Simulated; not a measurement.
# Rb4Sb2O8Li2, a composed functional: a self-consistent calculation at fixed positions

Program: an electronic-structure code (development build), plane waves with its own PAW datasets. The cell is a known structure type with other elements put in, at an estimated volume. It was generated, and needn't be a real material.

## Input

Lengths are in Å, energies in eV and positions fractional. Keys for the starting density, mixing and convergence are left out.

```yaml
crystal:
  lattice:
    - [5.968481, 0.0, 0.0]
    - [2.98424, -6.003855, 0.0]
    - [0.0, 0.0, -8.124763]
  atoms:
    - { symbol: Rb, position: [0.3959, 0.2082, 0.0] }
    - { symbol: Rb, position: [0.6041, 0.7918, 0.5] }
    - { symbol: Sb, position: [0.3104, 0.3792, 0.5551] }
    - { symbol: Sb, position: [0.6896, 0.6208, 0.0551] }
    - { symbol: O, position: [0.1679, 0.6642, 0.5228] }
    - { symbol: O, position: [0.8321, 0.3358, 0.0228] }
    - { symbol: Rb, position: [0.9422, 0.1156, 0.3465] }
    - { symbol: Rb, position: [0.0578, 0.8844, 0.8465] }
    - { symbol: O, position: [0.3682, 0.2636, 0.3581] }
    - { symbol: O, position: [0.6318, 0.7364, 0.8581] }
    - { symbol: Li, position: [0.7935, 0.413, 0.7676] }
    - { symbol: Li, position: [0.2065, 0.587, 0.2676] }
    - { symbol: O, position: [0.1182, 0.2922, 0.6604] }
    - { symbol: O, position: [0.8818, 0.7078, 0.1604] }
    - { symbol: O, position: [0.5896, 0.2922, 0.6604] }
    - { symbol: O, position: [0.4104, 0.7078, 0.1604] }
kpoints:
  mp_grid: { grid: [4, 3, 3], shift: [0.5, 0.5, 0.5] }
magnetization:
  spin_polarized: false
scf:
  occupations: { method: fermi_dirac }
  lower_state_search: "off"
hamiltonian:
  pseudopotentials: { kind: paw }
  xc: { exchange: r2scan, correlation: pbe }
basis:
  ecutwfc: 500
```

## Result

- Free energy: -31071.9143 eV per cell, -1941.9946 eV per atom (its zero depends on the PAW datasets)
- Energy extrapolated to zero smearing: -31071.9143 eV per cell
- Valence electrons: 120
- k-points at the start of the run: 12
- Spin: not polarised

Electrons near each atom are the smooth valence density's integral over a sphere (radii in Å: Rb 1.40, Sb 1.40, O 0.95, Li 1.40). The spheres may overlap, only waves up to 11 Å⁻¹ are summed, and the values aren't ionic charges.

| Atom | Electrons |
|---|---|
| Rb 1 | 7.47 |
| Rb 2 | 7.47 |
| Sb 3 | 15.71 |
| Sb 4 | 15.71 |
| O 5 | 5.89 |
| O 6 | 5.89 |
| Rb 7 | 7.47 |
| Rb 8 | 7.47 |
| O 9 | 5.88 |
| O 10 | 5.88 |
| Li 11 | 3.45 |
| Li 12 | 3.45 |
| O 13 | 5.89 |
| O 14 | 5.89 |
| O 15 | 5.89 |
| O 16 | 5.89 |

Long-wave Fourier components of the smooth valence density, as its integral over the cell times exp(-iG·r), in electrons:

| h k l | d, Å | Re | Im |
|---|---|---|---|
| 0 1 0 | 6.004 | -21.0 | 0.00 |
| 1 0 0 | 5.345 | -9.01 | 0.00 |
| 1 1 0 | 5.345 | -9.01 | 0.00 |
| 0 1 1 | 4.829 | 9.08 | 16.2 |
| 0 1 -1 | 4.829 | -9.08 | 16.2 |
| 1 0 1 | 4.465 | 2.54 | 25.5 |
| 1 0 -1 | 4.465 | -2.54 | 25.5 |
| 1 1 1 | 4.465 | -2.54 | -25.5 |
| 1 1 -1 | 4.465 | 2.54 | -25.5 |
| 0 0 2 | 4.062 | 18.1 | -13.9 |
| 0 1 2 | 3.365 | -9.77 | 20.1 |
| 0 1 -2 | 3.365 | -9.77 | -20.1 |
| 1 -1 0 | 3.324 | 21.7 | 0.00 |
| 1 2 0 | 3.324 | 21.7 | 0.00 |

This state isn't known to be the ground state.
